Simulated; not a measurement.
# Br6Au2Rb2, PBE: a self-consistent calculation at fixed positions

Program: an electronic-structure code (development build), plane waves with its own PAW datasets. The cell is strained, with displaced atoms. It was generated, and needn't be a real material.

## Input

Lengths are in Å, energies in eV and positions fractional. Keys for the starting density, mixing and convergence are left out.

```yaml
crystal:
  lattice:
    - [-0.027542, 7.281017, -0.037503]
    - [3.21717, -3.681018, 5.563362]
    - [5.400934, 3.64862, -5.564219]
  atoms:
    - { symbol: Br, position: [0.305629, 0.217088, 0.621779] }
    - { symbol: Br, position: [0.723725, 0.801459, 0.369747] }
    - { symbol: Au, position: [0.013826, 0.030968, 0.99622] }
    - { symbol: Rb, position: [0.771305, 0.284101, 0.733528] }
    - { symbol: Rb, position: [0.246538, 0.724724, 0.258988] }
    - { symbol: Au, position: [0.492303, 0.498755, 0.499954] }
    - { symbol: Br, position: [0.279788, 0.245772, 0.170614] }
    - { symbol: Br, position: [0.183993, 0.731567, 0.826467] }
    - { symbol: Br, position: [0.713812, 0.744795, 0.829734] }
    - { symbol: Br, position: [0.811046, 0.278858, 0.155999] }
kpoints:
  mp_grid: { grid: [3, 3, 3], shift: [0.0, 0.0, 0.0] }
magnetization:
  spin_polarized: false
scf:
  occupations: { method: fermi_dirac }
  lower_state_search: "off"
hamiltonian:
  pseudopotentials: { kind: paw }
  xc: pbe
basis:
  ecutwfc: 420
```

## Result

- Free energy: -49540.4959 eV per cell, -4954.0496 eV per atom (its zero depends on the PAW datasets)
- Energy extrapolated to zero smearing: -49540.4877 eV per cell
- Valence electrons: 98
- k-points at the start of the run: 14
- Spin: not polarised

Electrons near each atom are the smooth valence density's integral over a sphere (radii in Å: Br 1.40, Au 1.40, Rb 1.40). The spheres may overlap, only waves up to 11 Å⁻¹ are summed, and the values aren't ionic charges.

| Atom | Electrons |
|---|---|
| Br 1 | 6.28 |
| Br 2 | 6.14 |
| Au 3 | 17.78 |
| Rb 4 | 7.45 |
| Rb 5 | 7.44 |
| Au 6 | 17.95 |
| Br 7 | 6.10 |
| Br 8 | 6.00 |
| Br 9 | 6.03 |
| Br 10 | 6.05 |

Long-wave Fourier components of the smooth valence density, as its integral over the cell times exp(-iG·r), in electrons:

| h k l | d, Å | Re | Im |
|---|---|---|---|
| 0 0 1 | 7.463 | 2.23 | 0.50 |
| 0 1 0 | 6.165 | -1.73 | -3.33 |
| 1 -1 1 | 6.115 | -0.33 | 1.11 |
| 1 0 0 | 6.058 | 0.16 | -1.97 |
| 0 1 -1 | 5.545 | 27.3 | -2.34 |
| 1 -1 0 | 5.542 | 28.4 | 1.87 |
| 1 0 1 | 5.490 | 28.5 | 0.14 |
| 0 1 1 | 4.226 | 28.7 | -2.95 |
| 1 -1 2 | 4.194 | 35.3 | 3.98 |
| 1 0 -1 | 4.180 | 37.3 | -0.91 |
| 0 0 2 | 3.731 | 8.86 | -0.24 |
| 1 -2 1 | 3.703 | 28.5 | 3.37 |
| 1 -1 -1 | 3.669 | -8.46 | 1.07 |
| 1 1 0 | 3.662 | 27.6 | -3.14 |

This state isn't known to be the ground state.
